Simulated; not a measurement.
# Se4Mg2Sb2, PBE0: a self-consistent calculation at fixed positions

Program: an electronic-structure code (development build), plane waves with its own PAW datasets. The cell is a known structure type with other elements put in, then strained and with its atoms displaced. It was generated, and needn't be a real material.

## Input

Lengths are in Å, energies in eV and positions fractional. Keys for the starting density, mixing and convergence are left out.

```yaml
crystal:
  lattice:
    - [5.17409, 0.005594, 0.049548]
    - [-2.582201, 4.510891, -0.030885]
    - [0.09862, -0.014046, 10.34943]
  atoms:
    - { symbol: Se, position: [0.289372, 0.676694, 0.598852] }
    - { symbol: Se, position: [0.692968, 0.364175, 0.085525] }
    - { symbol: Se, position: [0.329529, 0.628354, 0.925453] }
    - { symbol: Se, position: [0.667776, 0.305287, 0.446645] }
    - { symbol: Mg, position: [0.022842, 0.058053, 0.245547] }
    - { symbol: Mg, position: [0.018683, 0.066686, 0.729916] }
    - { symbol: Sb, position: [0.352325, 0.714743, 0.248058] }
    - { symbol: Sb, position: [0.651193, 0.301161, 0.758151] }
kpoints:
  mp_grid: { grid: [3, 3, 1], shift: [0, 0, 0] }
magnetization:
  spin_polarized: false
scf:
  occupations: { method: fermi_dirac, width: 0.0647 }
hamiltonian:
  pseudopotentials: { kind: paw }
  xc: pbe0
basis:
  ecutwfc: 420
```

## Result

The hybrid ran on the mesh above. Its free energy and density were then corrected to a 4×4×2 mesh, by adding the change that a PBE run showed between the two meshes.

- Free energy: -38702.6982 eV per cell, -4837.8373 eV per atom (its zero depends on the PAW datasets)
- Valence electrons: 114
- k-points at the start of the run: 5
- Spin: not polarised

Electrons near each atom are the smooth valence density's integral over a sphere (radii in Å: Se 1.40, Mg 1.40, Sb 1.40). The spheres may overlap, only waves up to 11 Å⁻¹ are summed, and the values aren't ionic charges.

| Atom | Electrons |
|---|---|
| Se 1 | 14.67 |
| Se 2 | 14.62 |
| Se 3 | 14.64 |
| Se 4 | 14.64 |
| Mg 5 | 8.62 |
| Mg 6 | 8.69 |
| Sb 7 | 12.79 |
| Sb 8 | 12.83 |

Long-wave Fourier components of the smooth valence density, as its integral over the cell times exp(-iG·r), in electrons:

| h k l | d, Å | Re | Im |
|---|---|---|---|
| 0 0 1 | 10.348 | -0.12 | 2.86 |
| 0 0 2 | 5.174 | -10.7 | -7.12 |
| 0 1 0 | 4.514 | -19.5 | -6.99 |
| 1 0 0 | 4.493 | -18.2 | -2.53 |
| 1 -1 0 | 4.484 | -27.5 | 3.22 |
| 1 0 1 | 4.144 | 2.44 | 0.23 |
| 1 -1 1 | 4.142 | 2.99 | 1.96 |
| 0 1 -1 | 4.141 | -8.91 | 4.79 |
| 0 1 1 | 4.133 | -5.63 | -0.85 |
| 1 0 -1 | 4.098 | -6.41 | 0.34 |
| 1 -1 -1 | 4.088 | 8.91 | 4.23 |
| 0 0 3 | 3.449 | -1.16 | 1.85 |
| 1 -1 2 | 3.419 | -19.3 | -3.01 |
| 1 0 2 | 3.418 | -14.1 | 0.84 |

This state isn't known to be the ground state.
